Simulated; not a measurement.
# Cs3GaF6, PBE: a self-consistent calculation at fixed positions

Program: an electronic-structure code (development build), plane waves with its own PAW datasets. The cell matches entry 7713196 of the Crystallography Open Database, at 1.009 times its volume per atom.

## Input

Lengths are in Å, energies in eV and positions fractional. Keys for the starting density, mixing and convergence are left out.

```yaml
crystal:
  lattice:
    - [0.0, 4.737346, 4.737346]
    - [4.737346, 0.0, 4.737346]
    - [4.737346, 4.737346, 0.0]
  atoms:
    - { symbol: Cs, position: [0.75, 0.75, 0.75] }
    - { symbol: Cs, position: [0.25, 0.25, 0.25] }
    - { symbol: Cs, position: [0.0, 0.0, 0.0] }
    - { symbol: Ga, position: [0.5, 0.5, 0.5] }
    - { symbol: F, position: [0.2965, 0.7035, 0.7035] }
    - { symbol: F, position: [0.7035, 0.2965, 0.7035] }
    - { symbol: F, position: [0.7035, 0.2965, 0.2965] }
    - { symbol: F, position: [0.2965, 0.7035, 0.2965] }
    - { symbol: F, position: [0.7035, 0.7035, 0.2965] }
    - { symbol: F, position: [0.2965, 0.2965, 0.7035] }
kpoints:
  mp_grid: { grid: [4, 4, 4], shift: [0.0, 0.0, 0.0] }
magnetization:
  spin_polarized: false
scf:
  occupations: { method: methfessel_paxton, width: 0.0391 }
  lower_state_search: "off"
hamiltonian:
  pseudopotentials: { kind: paw }
  xc: pbe
basis:
  ecutwfc: 420
```

## Result

- Free energy: -25656.5567 eV per cell, -2565.6557 eV per atom (its zero depends on the PAW datasets)
- Energy extrapolated to zero smearing: -25656.5567 eV per cell
- Valence electrons: 82
- k-points at the start of the run: 8
- Spin: not polarised

Electrons near each atom are the smooth valence density's integral over a sphere (radii in Å: Cs 1.40, Ga 1.40, F 0.96). The spheres may overlap, only waves up to 11 Å⁻¹ are summed, and the values aren't ionic charges.

| Atom | Electrons |
|---|---|
| Cs 1 | 6.69 |
| Cs 2 | 6.69 |
| Cs 3 | 6.71 |
| Ga 4 | 13.01 |
| F 5 | 6.71 |
| F 6 | 6.71 |
| F 7 | 6.71 |
| F 8 | 6.71 |
| F 9 | 6.71 |
| F 10 | 6.71 |

Long-wave Fourier components of the smooth valence density, as its integral over the cell times exp(-iG·r), in electrons:

| h k l | d, Å | Re | Im |
|---|---|---|---|
| 0 0 1 | 5.470 | -16.4 | 0.00 |
| 0 1 0 | 5.470 | -16.4 | 0.00 |
| 1 0 0 | 5.470 | -16.4 | 0.00 |
| 1 1 1 | 5.470 | -16.4 | 0.00 |
| 0 1 1 | 4.737 | 20.3 | 0.00 |
| 1 0 1 | 4.737 | 20.3 | 0.00 |
| 1 1 0 | 4.737 | 20.3 | 0.00 |
| 0 1 -1 | 3.350 | 12.6 | 0.00 |
| 1 0 -1 | 3.350 | 12.6 | 0.00 |
| 1 1 2 | 3.350 | 12.6 | 0.00 |
| 1 2 1 | 3.350 | 12.6 | 0.00 |
| 1 -1 0 | 3.350 | 12.6 | 0.00 |
| 2 1 1 | 3.350 | 12.6 | 0.00 |
| 0 1 2 | 2.857 | -3.89 | 0.00 |

This state isn't known to be the ground state.
